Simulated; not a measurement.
# CrF6Mg, r2SCAN: a self-consistent calculation at fixed positions

Program: an electronic-structure code (development build), plane waves with its own PAW datasets. The cell is strained, with displaced atoms. It was generated, and needn't be a real material.

## Input

Lengths are in Å, energies in eV and positions fractional. Keys for the starting density, mixing and convergence are left out.

```yaml
crystal:
  lattice:
    - [4.937639, -0.058736, -0.04707]
    - [-2.519687, 4.412138, 0.069277]
    - [-0.006594, -2.876392, 4.305216]
  atoms:
    - { symbol: Cr, position: [0.975317, 0.972616, 0.981859] }
    - { symbol: F, position: [0.244102, 0.903312, 0.75708] }
    - { symbol: F, position: [0.857962, 0.104226, 0.764547] }
    - { symbol: F, position: [0.649116, 0.507621, 0.766856] }
    - { symbol: F, position: [0.763778, 0.113448, 0.244302] }
    - { symbol: F, position: [0.131268, 0.904264, 0.261419] }
    - { symbol: F, position: [0.34343, 0.501738, 0.246312] }
    - { symbol: Mg, position: [0.516973, 0.006488, 0.505369] }
kpoints:
  mp_grid: { grid: [5, 5, 4], shift: [0.5, 0.0, 0.5] }
magnetization:
  spin_polarized: false
scf:
  occupations: { method: fermi_dirac }
  lower_state_search: "off"
hamiltonian:
  pseudopotentials: { kind: paw }
  xc: r2scan
basis:
  ecutwfc: 500
```

## Result

- Free energy: -10173.6332 eV per cell, -1271.7041 eV per atom (its zero depends on the PAW datasets)
- Energy extrapolated to zero smearing: -10173.4527 eV per cell
- Valence electrons: 66
- k-points at the start of the run: 50
- Spin: not polarised

Electrons near each atom are the smooth valence density's integral over a sphere (radii in Å: Cr 1.40, F 0.96, Mg 1.40). The spheres may overlap, only waves up to 11 Å⁻¹ are summed, and the values aren't ionic charges.

| Atom | Electrons |
|---|---|
| Cr 1 | 15.13 |
| F 2 | 6.77 |
| F 3 | 6.81 |
| F 4 | 6.79 |
| F 5 | 6.78 |
| F 6 | 6.75 |
| F 7 | 6.75 |
| Mg 8 | 10.42 |

Long-wave Fourier components of the smooth valence density, as its integral over the cell times exp(-iG·r), in electrons:

| h k l | d, Å | Re | Im |
|---|---|---|---|
| 0 0 1 | 4.334 | 4.22 | 1.33 |
| 1 -1 0 | 4.153 | 4.14 | 0.63 |
| 0 1 -1 | 4.126 | 2.96 | -0.18 |
| 1 0 0 | 4.040 | 4.36 | 2.47 |
| 0 1 0 | 3.668 | 24.7 | 1.05 |
| 1 0 -1 | 3.572 | 23.9 | 1.72 |
| 1 -1 1 | 3.568 | 25.1 | 0.76 |
| 1 -1 -1 | 2.636 | 8.55 | -0.90 |
| 0 1 -2 | 2.585 | 9.21 | -0.55 |
| 1 0 1 | 2.577 | 8.38 | 1.52 |
| 1 -2 1 | 2.540 | 0.53 | -1.19 |
| 1 1 -1 | 2.489 | 1.85 | 1.43 |
| 2 -1 0 | 2.468 | 2.31 | -0.47 |
| 0 1 1 | 2.257 | 0.24 | 2.37 |

This state isn't known to be the ground state.
